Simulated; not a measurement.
# OsMgBa2O6, r2SCAN: a self-consistent calculation at fixed positions

Program: an electronic-structure code (development build), plane waves with its own PAW datasets. The cell is a known structure type with other elements put in, at an estimated volume. It was generated, and needn't be a real material.

## Input

Lengths are in Å, energies in eV and positions fractional. Keys for the starting density, mixing and convergence are left out.

```yaml
crystal:
  lattice:
    - [0.0, 4.030465, 4.030465]
    - [4.030465, 0.0, 4.030465]
    - [4.030465, 4.030465, 0.0]
  atoms:
    - { symbol: Os, position: [0.0, 0.0, 0.0], spin: 2.0 }
    - { symbol: Mg, position: [0.5, 0.5, 0.5] }
    - { symbol: Ba, position: [0.25, 0.25, 0.25] }
    - { symbol: Ba, position: [0.75, 0.75, 0.75] }
    - { symbol: O, position: [0.760515846, 0.239484154, 0.239484154] }
    - { symbol: O, position: [0.239484154, 0.760515846, 0.760515846] }
    - { symbol: O, position: [0.239484154, 0.760515846, 0.239484154] }
    - { symbol: O, position: [0.760515846, 0.239484154, 0.760515846] }
    - { symbol: O, position: [0.239484154, 0.239484154, 0.760515846] }
    - { symbol: O, position: [0.760515846, 0.760515846, 0.239484154] }
kpoints:
  mp_grid: { grid: [4, 4, 4], shift: [0.0, 0.0, 0.0] }
magnetization:
  spin_polarized: true
scf:
  occupations: { method: fermi_dirac }
hamiltonian:
  pseudopotentials: { kind: paw }
  xc: r2scan
basis:
  ecutwfc: 500
```

## Result

- Free energy: -28673.5257 eV per cell, -2867.3526 eV per atom (its zero depends on the PAW datasets)
- Energy extrapolated to zero smearing: -28673.4645 eV per cell
- Valence electrons: 82
- k-points at the start of the run: 8
- Spin: collinear
- Total spin moment of the cell: about 2.0 μB

Electrons near each atom are the smooth valence density's integral over a sphere (radii in Å: Os 1.40, Mg 1.40, Ba 1.40, O 0.95). The spheres may overlap, only waves up to 11 Å⁻¹ are summed, and the values aren't ionic charges. The spin moments are the program's own, from other spheres that don't overlap.

| Atom | Electrons | Spin moment, μB |
|---|---|---|
| Os 1 | 15.72 | 0.89 |
| Mg 2 | 9.52 | 0.00 |
| Ba 3 | 7.40 | 0.01 |
| Ba 4 | 7.40 | 0.01 |
| O 5 | 5.76 | 0.08 |
| O 6 | 5.76 | 0.08 |
| O 7 | 5.76 | 0.08 |
| O 8 | 5.76 | 0.08 |
| O 9 | 5.76 | 0.08 |
| O 10 | 5.76 | 0.08 |

Long-wave Fourier components of the smooth valence density, as its integral over the cell times exp(-iG·r), in electrons:

| h k l | d, Å | Re | Im |
|---|---|---|---|
| 0 0 1 | 4.654 | 5.90 | 0.00 |
| 0 1 0 | 4.654 | 5.90 | 0.00 |
| 1 0 0 | 4.654 | 5.90 | 0.00 |
| 1 1 1 | 4.654 | 5.90 | 0.00 |
| 0 1 1 | 4.030 | 19.0 | 0.00 |
| 1 0 1 | 4.030 | 19.0 | 0.00 |
| 1 1 0 | 4.030 | 19.0 | 0.00 |
| 0 1 -1 | 2.850 | 12.8 | 0.00 |
| 1 0 -1 | 2.850 | 12.8 | 0.00 |
| 1 1 2 | 2.850 | 12.8 | 0.00 |
| 1 2 1 | 2.850 | 12.8 | 0.00 |
| 1 -1 0 | 2.850 | 12.8 | 0.00 |
| 2 1 1 | 2.850 | 12.8 | 0.00 |
| 0 0 2 | 2.327 | -12.7 | 0.00 |

This state isn't known to be the ground state.
